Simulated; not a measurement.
# C2Cl6F6Si2, a composed functional: a self-consistent calculation at fixed positions

Program: an electronic-structure code (development build), plane waves with its own PAW datasets. The cell matches entry 7221523 of the Crystallography Open Database, at 1.022 times its volume per atom.

## Input

Lengths are in Å, energies in eV and positions fractional. Keys for the starting density, mixing and convergence are left out.

```yaml
crystal:
  lattice:
    - [5.86531613, 4.72640512, 0.0]
    - [5.86531613, -4.72640512, 0.0]
    - [0.29769854, 0.0, -6.26625713]
  atoms:
    - { symbol: C, position: [0.3542, 0.3542, 0.2408] }
    - { symbol: C, position: [0.6458, 0.6458, 0.7592] }
    - { symbol: Cl, position: [0.3005, 0.9488, 0.19383] }
    - { symbol: Cl, position: [0.0512, 0.6995, 0.80617] }
    - { symbol: Cl, position: [0.6995, 0.0512, 0.80617] }
    - { symbol: Cl, position: [0.9488, 0.3005, 0.19383] }
    - { symbol: F, position: [0.37036, 0.37036, 0.0265] }
    - { symbol: F, position: [0.62964, 0.62964, 0.9735] }
    - { symbol: Cl, position: [0.17275, 0.17275, 0.6389] }
    - { symbol: Cl, position: [0.82725, 0.82725, 0.3611] }
    - { symbol: Si, position: [0.19175, 0.19175, 0.31805] }
    - { symbol: Si, position: [0.80825, 0.80825, 0.68195] }
    - { symbol: F, position: [0.52016, 0.29056, 0.3157] }
    - { symbol: F, position: [0.70944, 0.47984, 0.6843] }
    - { symbol: F, position: [0.47984, 0.70944, 0.6843] }
    - { symbol: F, position: [0.29056, 0.52016, 0.3157] }
kpoints:
  mp_grid: { grid: [3, 3, 3], shift: [0.5, 0.5, 0.5] }
magnetization:
  spin_polarized: false
scf:
  occupations: { method: fermi_dirac }
  lower_state_search: "off"
hamiltonian:
  pseudopotentials: { kind: paw }
  xc: { exchange: { pbe: 0.41, rpbe: 0.59 }, correlation: lyp }
basis:
  ecutwfc: 420
```

## Result

- Free energy: -13147.6248 eV per cell, -821.7266 eV per atom (its zero depends on the PAW datasets)
- Energy extrapolated to zero smearing: -13147.6248 eV per cell
- Valence electrons: 100
- k-points at the start of the run: 10
- Spin: not polarised

Electrons near each atom are the smooth valence density's integral over a sphere (radii in Å: C 1.06, Cl 1.28, F 0.96, Si 1.40). The spheres may overlap, only waves up to 11 Å⁻¹ are summed, and the values aren't ionic charges.

| Atom | Electrons |
|---|---|
| C 1 | 5.62 |
| C 2 | 5.62 |
| Cl 3 | 6.30 |
| Cl 4 | 6.30 |
| Cl 5 | 6.30 |
| Cl 6 | 6.30 |
| F 7 | 6.85 |
| F 8 | 6.85 |
| Cl 9 | 6.30 |
| Cl 10 | 6.30 |
| Si 11 | 4.51 |
| Si 12 | 4.51 |
| F 13 | 6.86 |
| F 14 | 6.86 |
| F 15 | 6.86 |
| F 16 | 6.86 |

Long-wave Fourier components of the smooth valence density, as the integral over the cell of the density times exp(-iG·r), in electrons:

| h k l | d, Å | Re | Im |
|---|---|---|---|
| 0 1 0 | 7.357 | -14.2 | 0.00 |
| 1 0 0 | 7.357 | -14.2 | 0.00 |
| 0 0 1 | 6.266 | 0.97 | 0.00 |
| 1 1 0 | 5.859 | -3.17 | 0.00 |
| 0 1 1 | 4.842 | -22.8 | 0.00 |
| 1 0 1 | 4.842 | -22.8 | 0.00 |
| 1 -1 0 | 4.726 | 23.9 | 0.00 |
| 0 1 -1 | 4.702 | 14.8 | 0.00 |
| 1 0 -1 | 4.702 | 14.8 | 0.00 |
| 1 1 1 | 4.385 | 13.9 | 0.00 |
| 1 1 -1 | 4.182 | -13.3 | 0.00 |
| 0 2 0 | 3.679 | -8.19 | 0.00 |
| 2 0 0 | 3.679 | -8.19 | 0.00 |
| 1 2 0 | 3.610 | 0.54 | 0.00 |

This state isn't known to be the ground state.
